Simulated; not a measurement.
# RuNaAu2, PBE: a self-consistent calculation at fixed positions

Program: an electronic-structure code (development build), plane waves with its own PAW datasets. The cell is a known structure type with other elements put in, then strained and with its atoms displaced. It was generated, and needn't be a real material.

## Input

Lengths are in Å, energies in eV and positions fractional. Keys for the starting density, mixing and convergence are left out.

```yaml
crystal:
  lattice:
    - [1.713692, 2.96301, -0.005953]
    - [-1.712222, 2.962162, 0.002316]
    - [-0.01555, -1.978878, 6.23156]
  atoms:
    - { symbol: Ru, position: [0.477026, 0.500021, 0.496361] }
    - { symbol: Na, position: [0.991529, 0.041954, 0.003214] }
    - { symbol: Au, position: [0.236345, 0.239322, 0.717758] }
    - { symbol: Au, position: [0.737099, 0.823429, 0.309899] }
kpoints:
  mp_grid: { grid: [6, 6, 3], shift: [0.0, 0.5, 0.5] }
magnetization:
  spin_polarized: false
scf:
  occupations: { method: fermi_dirac, width: 0.0197 }
  lower_state_search: "off"
hamiltonian:
  pseudopotentials: { kind: paw }
  xc: pbe
basis:
  ecutwfc: 420
```

## Result

- Free energy: -33657.5441 eV per cell, -8414.3860 eV per atom (its zero depends on the PAW datasets)
- Energy extrapolated to zero smearing: -33657.5418 eV per cell
- Valence electrons: 63
- k-points at the start of the run: 54
- Spin: not polarised

Electrons near each atom are the smooth valence density's integral over a sphere (radii in Å: Ru 1.40, Na 1.40, Au 1.40). The spheres may overlap, only waves up to 11 Å⁻¹ are summed, and the values aren't ionic charges.

| Atom | Electrons |
|---|---|
| Ru 1 | 16.25 |
| Na 2 | 8.69 |
| Au 3 | 18.28 |
| Au 4 | 18.57 |

Long-wave Fourier components of the smooth valence density, as its integral over the cell times exp(-iG·r), in electrons:

| h k l | d, Å | Re | Im |
|---|---|---|---|
| 0 0 1 | 6.230 | -15.5 | 0.36 |
| 0 0 2 | 3.115 | -3.17 | 3.68 |
| 0 1 0 | 2.930 | 2.73 | -2.89 |
| 1 0 0 | 2.928 | -2.77 | -1.03 |
| 1 1 -1 | 2.927 | -2.43 | -2.37 |
| 1 0 -1 | 2.831 | -5.38 | -2.01 |
| 0 1 -1 | 2.823 | -6.55 | 0.67 |
| 1 1 0 | 2.823 | -5.81 | 2.39 |
| 0 1 1 | 2.508 | 29.8 | -6.14 |
| 1 1 -2 | 2.503 | 32.3 | 0.86 |
| 1 0 1 | 2.499 | 32.4 | 1.48 |
| 1 0 -2 | 2.329 | 7.93 | 2.31 |
| 1 1 1 | 2.321 | 7.69 | -4.44 |
| 0 1 -2 | 2.319 | 3.92 | -1.08 |

This state isn't known to be the ground state.
